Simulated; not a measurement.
# Si4Tb2Co2, r2SCAN +U: a self-consistent calculation at fixed positions

Program: an electronic-structure code (development build), plane waves with its own PAW datasets. The cell matches entry 1541017 of the Crystallography Open Database, at 0.964 times its volume per atom.

## Input

Lengths are in Å, energies in eV and positions fractional. Keys for the starting density, mixing and convergence are left out.

```yaml
crystal:
  lattice:
    - [1.99623034, 8.04321265, 0.0]
    - [1.99623034, -8.04321265, 0.0]
    - [0.0, 0.0, -3.92428948]
  atoms:
    - { symbol: Si, position: [0.2638, 0.7362, 0.25], spin: 0.0 }
    - { symbol: Si, position: [0.7362, 0.2638, 0.75], spin: 0.0 }
    - { symbol: Tb, position: [0.1117, 0.8883, 0.75], spin: 6.0 }
    - { symbol: Tb, position: [0.8883, 0.1117, 0.25], spin: -6.0 }
    - { symbol: Si, position: [0.4456, 0.5544, 0.75], spin: 0.0 }
    - { symbol: Si, position: [0.5544, 0.4456, 0.25], spin: 0.0 }
    - { symbol: Co, position: [0.6827, 0.3173, 0.25], spin: 3.0 }
    - { symbol: Co, position: [0.3173, 0.6827, 0.75], spin: -3.0 }
kpoints:
  mp_grid: { grid: [5, 5, 5], shift: [0.5, 0.5, 0.5] }
magnetization:
  spin_polarized: true
scf:
  occupations: { method: fermi_dirac, width: 0.0144 }
hamiltonian:
  pseudopotentials: { kind: paw }
  xc: r2scan
  hubbard:
    projectors: all-electron-ortho-atomic
    sites:
      - { species: Co, l: d, u_eff: 3.78 }
      - { species: Tb, l: f, u_eff: 3.3 }
basis:
  ecutwfc: 500
```

## Result

- Free energy: -32731.9755 eV per cell, -4091.4969 eV per atom (its zero depends on the PAW datasets)
- Energy extrapolated to zero smearing: -32731.9742 eV per cell
- Valence electrons: 88
- k-points at the start of the run: 63 (the crystal's symmetry wasn't imposed)
- Spin: collinear
- Total spin moment of the cell: about 0.0 μB

Electrons near each atom are the smooth valence density's integral over a sphere (radii in Å: Si 1.40, Tb 1.40, Co 1.39). The spheres may overlap, only waves up to 11 Å⁻¹ are summed, and the values aren't ionic charges. The spin moments are the program's own, from other spheres that don't overlap.

| Atom | Electrons | Spin moment, μB |
|---|---|---|
| Si 1 | 4.04 | 0.00 |
| Si 2 | 4.04 | 0.00 |
| Tb 3 | 16.84 | 6.11 |
| Tb 4 | 16.84 | -6.11 |
| Si 5 | 3.68 | 0.01 |
| Si 6 | 3.68 | -0.01 |
| Co 7 | 17.65 | 0.92 |
| Co 8 | 17.65 | -0.92 |

Long-wave Fourier components of the smooth valence density, as its integral over the cell times exp(-iG·r), in electrons:

| h k l | d, Å | Re | Im |
|---|---|---|---|
| 1 -1 0 | 8.043 | -17.2 | 0.00 |
| 2 -2 0 | 4.022 | -25.3 | 0.00 |
| 0 1 0 | 3.875 | 5.34 | 0.00 |
| 1 0 0 | 3.875 | 5.34 | 0.00 |
| 1 -1 1 | 3.527 | 3.40 | 0.00 |
| 1 -1 -1 | 3.527 | -3.40 | 0.00 |
| 1 -2 0 | 3.202 | 12.2 | 0.00 |
| 2 -1 0 | 3.202 | 12.2 | 0.00 |
| 2 -2 1 | 2.809 | 29.0 | 0.00 |
| 2 -2 -1 | 2.809 | -29.0 | 0.00 |
| 0 1 1 | 2.757 | -34.8 | 0.00 |
| 0 1 -1 | 2.757 | 34.8 | 0.00 |
| 1 0 1 | 2.757 | 34.8 | 0.00 |
| 1 0 -1 | 2.757 | -34.8 | 0.00 |

This state isn't known to be the ground state. An open f shell has many self-consistent states, and a run often ends in a higher one.
